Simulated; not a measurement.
# P2I6, a composed functional: a self-consistent calculation at fixed positions

Program: an electronic-structure code (development build), plane waves with its own PAW datasets. The cell is a known structure type with other elements put in, then strained and with its atoms displaced. It was generated, and needn't be a real material.

## Input

Lengths are in Å, energies in eV and positions fractional. Keys for the starting density, mixing and convergence are left out.

```yaml
crystal:
  lattice:
    - [3.539107, 6.283659, 0.363723]
    - [-3.458833, 6.237313, 0.131571]
    - [0.189462, -3.907324, 6.823025]
  atoms:
    - { symbol: P, position: [0.190742, 0.166844, 0.535713] }
    - { symbol: P, position: [0.809704, 0.826278, 0.441136] }
    - { symbol: I, position: [0.413171, 0.092195, 0.25562] }
    - { symbol: I, position: [0.743899, 0.391715, 0.218836] }
    - { symbol: I, position: [0.042829, 0.797459, 0.243659] }
    - { symbol: I, position: [0.585649, 0.928225, 0.774257] }
    - { symbol: I, position: [0.240638, 0.569542, 0.758534] }
    - { symbol: I, position: [0.933196, 0.257359, 0.765729] }
kpoints:
  mp_grid: { grid: [3, 3, 3], shift: [0.0, 0.0, 0.0] }
magnetization:
  spin_polarized: false
scf:
  occupations: { method: fermi_dirac, width: 0.0545 }
  lower_state_search: "off"
hamiltonian:
  pseudopotentials: { kind: paw }
  xc: { exchange: pbe, correlation: lyp }
basis:
  ecutwfc: 420
```

## Result

- Free energy: -46565.1332 eV per cell, -5820.6417 eV per atom (its zero depends on the PAW datasets)
- Energy extrapolated to zero smearing: -46565.1332 eV per cell
- Valence electrons: 112
- k-points at the start of the run: 14
- Spin: not polarised

Electrons near each atom are the smooth valence density's integral over a sphere (radii in Å: P 1.39, I 1.40). The spheres may overlap, only waves up to 11 Å⁻¹ are summed, and the values aren't ionic charges.

| Atom | Electrons |
|---|---|
| P 1 | 3.96 |
| P 2 | 3.94 |
| I 3 | 15.02 |
| I 4 | 14.98 |
| I 5 | 15.05 |
| I 6 | 15.00 |
| I 7 | 15.01 |
| I 8 | 15.02 |

Long-wave Fourier components of the smooth valence density, as its integral over the cell times exp(-iG·r), in electrons:

| h k l | d, Å | Re | Im |
|---|---|---|---|
| 0 0 1 | 6.961 | -0.02 | -0.39 |
| 1 0 0 | 6.029 | 5.34 | 2.05 |
| 1 1 -1 | 5.862 | 3.39 | 4.13 |
| 0 1 0 | 5.805 | 7.71 | -5.20 |
| 1 1 0 | 5.552 | -5.38 | 2.84 |
| 0 1 -1 | 5.291 | -5.03 | 5.13 |
| 1 0 -1 | 5.079 | -7.63 | 3.30 |
| 1 0 1 | 4.169 | 3.47 | 3.94 |
| 0 1 1 | 3.925 | -2.90 | -6.23 |
| 1 1 -2 | 3.862 | 2.47 | 3.48 |
| 1 1 1 | 3.603 | 5.24 | -6.41 |
| 2 1 -1 | 3.592 | -30.6 | -2.12 |
| 1 2 -1 | 3.562 | -33.7 | 0.76 |
| 1 -1 0 | 3.494 | -23.8 | -1.12 |

This state isn't known to be the ground state.
